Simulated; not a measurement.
# S6Cl2In2Bi4, r2SCAN: a self-consistent calculation at fixed positions

Program: an electronic-structure code (development build), plane waves with its own PAW datasets. The cell is a known structure type with other elements put in, at an estimated volume. It was generated, and needn't be a real material.

## Input

Lengths are in Å, energies in eV and positions fractional. Keys for the starting density, mixing and convergence are left out.

```yaml
crystal:
  lattice:
    - [7.832328, 0.0, 0.0]
    - [0.0, 4.033839, 0.0]
    - [-2.677488, 0.0, 10.604653]
  atoms:
    - { symbol: S, position: [0.04734, 0.25, 0.1522] }
    - { symbol: S, position: [0.95266, 0.75, 0.8478] }
    - { symbol: S, position: [0.20156, 0.25, 0.66381] }
    - { symbol: S, position: [0.79844, 0.75, 0.33619] }
    - { symbol: Cl, position: [0.5955, 0.25, 0.8998] }
    - { symbol: Cl, position: [0.4045, 0.75, 0.1002] }
    - { symbol: In, position: [0.04709, 0.25, 0.41366] }
    - { symbol: In, position: [0.95291, 0.75, 0.58634] }
    - { symbol: S, position: [0.69322, 0.25, 0.587] }
    - { symbol: S, position: [0.30678, 0.75, 0.413] }
    - { symbol: Bi, position: [0.53023, 0.25, 0.3434] }
    - { symbol: Bi, position: [0.46977, 0.75, 0.6566] }
    - { symbol: Bi, position: [0.18924, 0.25, 0.93262] }
    - { symbol: Bi, position: [0.81076, 0.75, 0.06738] }
kpoints:
  mp_grid: { grid: [3, 5, 2], shift: [0.5, 0.5, 0.5] }
magnetization:
  spin_polarized: false
scf:
  occupations: { method: fermi_dirac }
  lower_state_search: "off"
hamiltonian:
  pseudopotentials: { kind: paw }
  xc: r2scan
basis:
  ecutwfc: 500
```

## Result

- Free energy: -68476.6454 eV per cell, -4891.1890 eV per atom (its zero depends on the PAW datasets)
- Energy extrapolated to zero smearing: -68476.6373 eV per cell
- Valence electrons: 136
- k-points at the start of the run: 9
- Spin: not polarised

Electrons near each atom are the smooth valence density's integral over a sphere (radii in Å: S 1.32, Cl 1.28, In 1.40, Bi 1.40). The spheres may overlap, only waves up to 11 Å⁻¹ are summed, and the values aren't ionic charges.

| Atom | Electrons |
|---|---|
| S 1 | 5.25 |
| S 2 | 5.25 |
| S 3 | 5.31 |
| S 4 | 5.31 |
| Cl 5 | 6.21 |
| Cl 6 | 6.21 |
| In 7 | 11.45 |
| In 8 | 11.45 |
| S 9 | 5.29 |
| S 10 | 5.29 |
| Bi 11 | 12.61 |
| Bi 12 | 12.61 |
| Bi 13 | 12.57 |
| Bi 14 | 12.57 |

Long-wave Fourier components of the smooth valence density, as its integral over the cell times exp(-iG·r), in electrons:

| h k l | d, Å | Re | Im |
|---|---|---|---|
| 0 0 1 | 10.605 | -9.23 | 0.00 |
| 1 0 0 | 7.594 | 5.46 | 0.00 |
| 1 0 -1 | 7.044 | -4.32 | 0.00 |
| 1 0 1 | 5.563 | 9.04 | 0.00 |
| 0 0 2 | 5.302 | 16.6 | 0.00 |
| 1 0 -2 | 4.954 | 6.51 | 0.00 |
| 1 0 2 | 3.920 | 21.2 | 0.00 |
| 2 0 -1 | 3.890 | -23.9 | 0.00 |
| 2 0 0 | 3.797 | 16.8 | 0.00 |
| 0 1 1 | 3.770 | -7.83 | 0.00 |
| 0 1 -1 | 3.770 | 7.83 | 0.00 |
| 1 1 0 | 3.562 | -15.8 | 0.00 |
| 1 -1 0 | 3.562 | 15.8 | 0.00 |
| 1 0 -3 | 3.555 | -17.6 | 0.00 |

This state isn't known to be the ground state.
